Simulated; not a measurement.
# C4N3H5, PBE: a self-consistent calculation at fixed positions

Program: an electronic-structure code (development build), plane waves with its own PAW datasets. The system is an isolated atom, molecule or cluster in a periodic box.

## Input

Lengths are in Å, energies in eV and positions fractional. Keys for the starting density, mixing and convergence are left out.

```yaml
crystal:
  lattice:
    - [15.833843, 0.0, 0.0]
    - [0.0, 14.208661, 0.0]
    - [0.0, 0.0, 16.011812]
  atoms:
    - { symbol: C, position: [0.549664856, 0.444392785, 0.492989653] }
    - { symbol: "N", position: [0.499341304, 0.420249221, 0.427811042] }
    - { symbol: C, position: [0.43337166, 0.473944881, 0.407069506] }
    - { symbol: C, position: [0.413389572, 0.555343141, 0.452533029] }
    - { symbol: "N", position: [0.459530985, 0.579841254, 0.518081343] }
    - { symbol: C, position: [0.530751651, 0.526771071, 0.539930718] }
    - { symbol: "N", position: [0.58427968, 0.552945365, 0.607879939] }
    - { symbol: H, position: [0.603062217, 0.401699405, 0.507654027] }
    - { symbol: H, position: [0.392614642, 0.450104891, 0.356462505] }
    - { symbol: H, position: [0.360469071, 0.598300595, 0.437311403] }
    - { symbol: H, position: [0.596221843, 0.49197522, 0.643537495] }
    - { symbol: H, position: [0.639530929, 0.572434803, 0.583111212] }
kpoints:
  mp_grid: { grid: [1, 1, 1], shift: [0.0, 0.0, 0.0] }
magnetization:
  spin_polarized: false
scf:
  occupations: { method: methfessel_paxton, width: 0.0667 }
  lower_state_search: "off"
hamiltonian:
  pseudopotentials: { kind: paw }
  xc: pbe
basis:
  ecutwfc: 420
```

## Result

- Free energy: -2234.2233 eV per cell, -186.1853 eV per atom (its zero depends on the PAW datasets)
- Energy extrapolated to zero smearing: -2234.2233 eV per cell
- Valence electrons: 36
- k-points at the start of the run: 1
- Spin: not polarised

Electrons near each atom are the smooth valence density's integral over a sphere (radii in Å: C 1.06, N 1.02, H 0.66). The spheres may overlap, only waves up to 11 Å⁻¹ are summed, and the values aren't ionic charges.

| Atom | Electrons |
|---|---|
| C 1 | 4.77 |
| N 2 | 5.43 |
| C 3 | 4.83 |
| C 4 | 4.88 |
| N 5 | 5.38 |
| C 6 | 4.79 |
| N 7 | 5.48 |
| H 8 | 0.90 |
| H 9 | 0.87 |
| H 10 | 0.91 |
| H 11 | 0.90 |
| H 12 | 0.99 |

Long-wave Fourier components of the smooth valence density, as its integral over the cell times exp(-iG·r), in electrons:

| h k l | d, Å | Re | Im |
|---|---|---|---|
| 0 0 1 | 16.012 | -31.8 | -0.85 |
| 1 0 0 | 15.834 | -32.2 | 0.03 |
| 0 1 0 | 14.209 | -32.5 | 1.76 |
| 1 0 1 | 11.259 | 24.1 | 1.15 |
| 1 0 -1 | 11.259 | 33.0 | -0.73 |
| 0 1 1 | 10.628 | 25.9 | -0.96 |
| 0 1 -1 | 10.628 | 31.5 | -2.29 |
| 1 1 0 | 10.575 | 29.8 | -1.31 |
| 1 -1 0 | 10.575 | 28.3 | 1.10 |
| 1 1 1 | 8.824 | -20.0 | -0.41 |
| 1 1 -1 | 8.824 | -33.5 | 2.47 |
| 1 -1 1 | 8.824 | -23.2 | -1.33 |
| 1 -1 -1 | 8.824 | -26.3 | -1.19 |
| 0 0 2 | 8.006 | 21.4 | 1.82 |

This state isn't known to be the ground state.
